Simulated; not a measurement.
# Cr2Se4Ce2O2, a composed functional: a self-consistent calculation at fixed positions

Program: an electronic-structure code (development build), plane waves with its own PAW datasets. The cell is a crystal's, with a point defect. It was generated, and needn't be a real material.

## Input

Lengths are in Å, energies in eV and positions fractional. Keys for the starting density, mixing and convergence are left out.

```yaml
crystal:
  lattice:
    - [0.017832, 0.031863, 3.688482]
    - [0.012065, -8.241426, -0.06837]
    - [5.882973, 0.014367, 1.871974]
  atoms:
    - { symbol: Cr, position: [0.480258, 0.509117, 0.003579] }
    - { symbol: Se, position: [0.967328, 0.995174, 0.993058] }
    - { symbol: Ce, position: [0.258135, 0.79148, 0.424693] }
    - { symbol: Ce, position: [0.730103, 0.19943, 0.563313] }
    - { symbol: Se, position: [0.56934, 0.809617, 0.9352] }
    - { symbol: Se, position: [0.485652, 0.218446, 0.075396] }
    - { symbol: O, position: [0.764641, 0.958584, 0.318919] }
    - { symbol: O, position: [0.137645, 0.073878, 0.68306] }
    - { symbol: Se, position: [0.909465, 0.536481, 0.220446] }
    - { symbol: Cr, position: [0.134019, 0.458604, 0.7116] }
kpoints:
  mp_grid: { grid: [5, 3, 3], shift: [0.0, 0.5, 0.5] }
magnetization:
  spin_polarized: false
scf:
  occupations: { method: fermi_dirac, width: 0.1243 }
  lower_state_search: "off"
hamiltonian:
  pseudopotentials: { kind: paw }
  xc: { exchange: r2scan, correlation: pbe }
total_charge: 1
basis:
  ecutwfc: 500
```

## Result

- Free energy: -43003.8059 eV per cell, -4300.3806 eV per atom (its zero depends on the PAW datasets)
- Energy extrapolated to zero smearing: -43003.5158 eV per cell
- Valence electrons: 127
- k-points at the start of the run: 23
- Spin: not polarised

Electrons near each atom are the smooth valence density's integral over a sphere (radii in Å: Cr 1.40, Se 1.40, Ce 1.40, O 0.95). The spheres may overlap, only waves up to 11 Å⁻¹ are summed, and the values aren't ionic charges.

| Atom | Electrons |
|---|---|
| Cr 1 | 13.81 |
| Se 2 | 15.53 |
| Ce 3 | 9.28 |
| Ce 4 | 9.37 |
| Se 5 | 15.35 |
| Se 6 | 15.13 |
| O 7 | 5.76 |
| O 8 | 5.80 |
| Se 9 | 15.39 |
| Cr 10 | 13.03 |

Long-wave Fourier components of the smooth valence density, as its integral over the cell times exp(-iG·r), in electrons:

| h k l | d, Å | Re | Im |
|---|---|---|---|
| 0 1 0 | 8.241 | -0.50 | -0.50 |
| 0 0 1 | 5.874 | 31.1 | -3.07 |
| 0 1 1 | 4.787 | 5.36 | 5.77 |
| 0 1 -1 | 4.779 | -4.22 | -0.54 |
| 0 2 0 | 4.120 | 19.6 | 0.75 |
| 1 0 1 | 3.528 | -5.54 | 7.99 |
| 1 0 0 | 3.509 | -1.99 | 4.91 |
| 0 2 1 | 3.376 | 2.06 | 1.19 |
| 0 2 -1 | 3.370 | 16.3 | 2.53 |
| 1 -1 1 | 3.262 | 5.09 | 6.95 |
| 1 -1 0 | 3.248 | 3.67 | 6.72 |
| 1 1 1 | 3.225 | 7.35 | 5.52 |
| 1 1 0 | 3.209 | -0.05 | 8.58 |
| 0 0 2 | 2.937 | 14.9 | -8.08 |

This state isn't known to be the ground state.
